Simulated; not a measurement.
# Co4N2AlB2Fe2, PBE: a self-consistent calculation at fixed positions

Program: an electronic-structure code (development build), plane waves with its own PAW datasets. The cell is a stack of two films. It was generated, and needn't be a real material.

## Input

Lengths are in Å, energies in eV and positions fractional. Keys for the starting density, mixing and convergence are left out.

```yaml
crystal:
  lattice:
    - [2.950878, -0.046578, 0.058501]
    - [-0.061214, 3.765261, 0.048755]
    - [0.218198, 0.138368, 11.01912]
  atoms:
    - { symbol: Co, position: [0.010966, 0.945934, 0.062922] }
    - { symbol: Co, position: [0.490585, 0.813988, 0.31455] }
    - { symbol: Co, position: [0.989737, 0.309766, 0.304579] }
    - { symbol: Co, position: [0.497178, 0.459696, 0.064669] }
    - { symbol: "N", position: [0.98013, 0.588371, 0.435254] }
    - { symbol: "N", position: [0.4711, 0.117597, 0.193366] }
    - { symbol: Al, position: [0.680842, 0.034372, 0.600488] }
    - { symbol: B, position: [0.682557, 0.523749, 0.829733] }
    - { symbol: B, position: [0.675238, 0.016857, 0.784145] }
    - { symbol: Fe, position: [0.158438, 0.519515, 0.720499] }
    - { symbol: Fe, position: [0.194031, 0.024718, 0.883296] }
kpoints:
  mp_grid: { grid: [6, 5, 2], shift: [0.5, 0.0, 0.0] }
magnetization:
  spin_polarized: false
scf:
  occupations: { method: fermi_dirac }
  lower_state_search: "off"
hamiltonian:
  pseudopotentials: { kind: paw }
  xc: pbe
basis:
  ecutwfc: 420
```

## Result

- Free energy: -31075.8026 eV per cell, -2825.0730 eV per atom (its zero depends on the PAW datasets)
- Energy extrapolated to zero smearing: -31075.5604 eV per cell
- Valence electrons: 119
- k-points at the start of the run: 30
- Spin: not polarised

Electrons near each atom are the smooth valence density's integral over a sphere (radii in Å: Co 1.39, N 1.02, Al 1.40, B 1.15, Fe 1.40). The spheres may overlap, only waves up to 11 Å⁻¹ are summed, and the values aren't ionic charges.

| Atom | Electrons |
|---|---|
| Co 1 | 17.12 |
| Co 2 | 17.38 |
| Co 3 | 17.35 |
| Co 4 | 16.92 |
| N 5 | 4.62 |
| N 6 | 4.99 |
| Al 7 | 2.05 |
| B 8 | 3.10 |
| B 9 | 3.49 |
| Fe 10 | 16.27 |
| Fe 11 | 16.70 |

Long-wave Fourier components of the smooth valence density, as its integral over the cell times exp(-iG·r), in electrons:

| h k l | d, Å | Re | Im |
|---|---|---|---|
| 0 0 1 | 11.010 | 24.1 | -17.7 |
| 0 0 2 | 5.505 | -16.1 | 9.46 |
| 0 1 0 | 3.763 | 0.40 | -0.07 |
| 0 0 3 | 3.670 | 26.7 | -16.8 |
| 0 1 1 | 3.590 | 11.9 | -8.25 |
| 0 1 -1 | 3.532 | 15.2 | 0.64 |
| 0 1 2 | 3.146 | 6.85 | 15.4 |
| 0 1 -2 | 3.069 | 8.67 | -8.67 |
| 1 0 0 | 2.948 | 8.85 | -18.7 |
| 1 0 1 | 2.877 | 11.4 | 1.96 |
| 1 0 -1 | 2.819 | -14.8 | -15.9 |
| 0 0 4 | 2.752 | -1.17 | -34.2 |
| 0 1 3 | 2.663 | -3.76 | 23.9 |
| 1 0 2 | 2.643 | 3.44 | 9.81 |

This state isn't known to be the ground state.
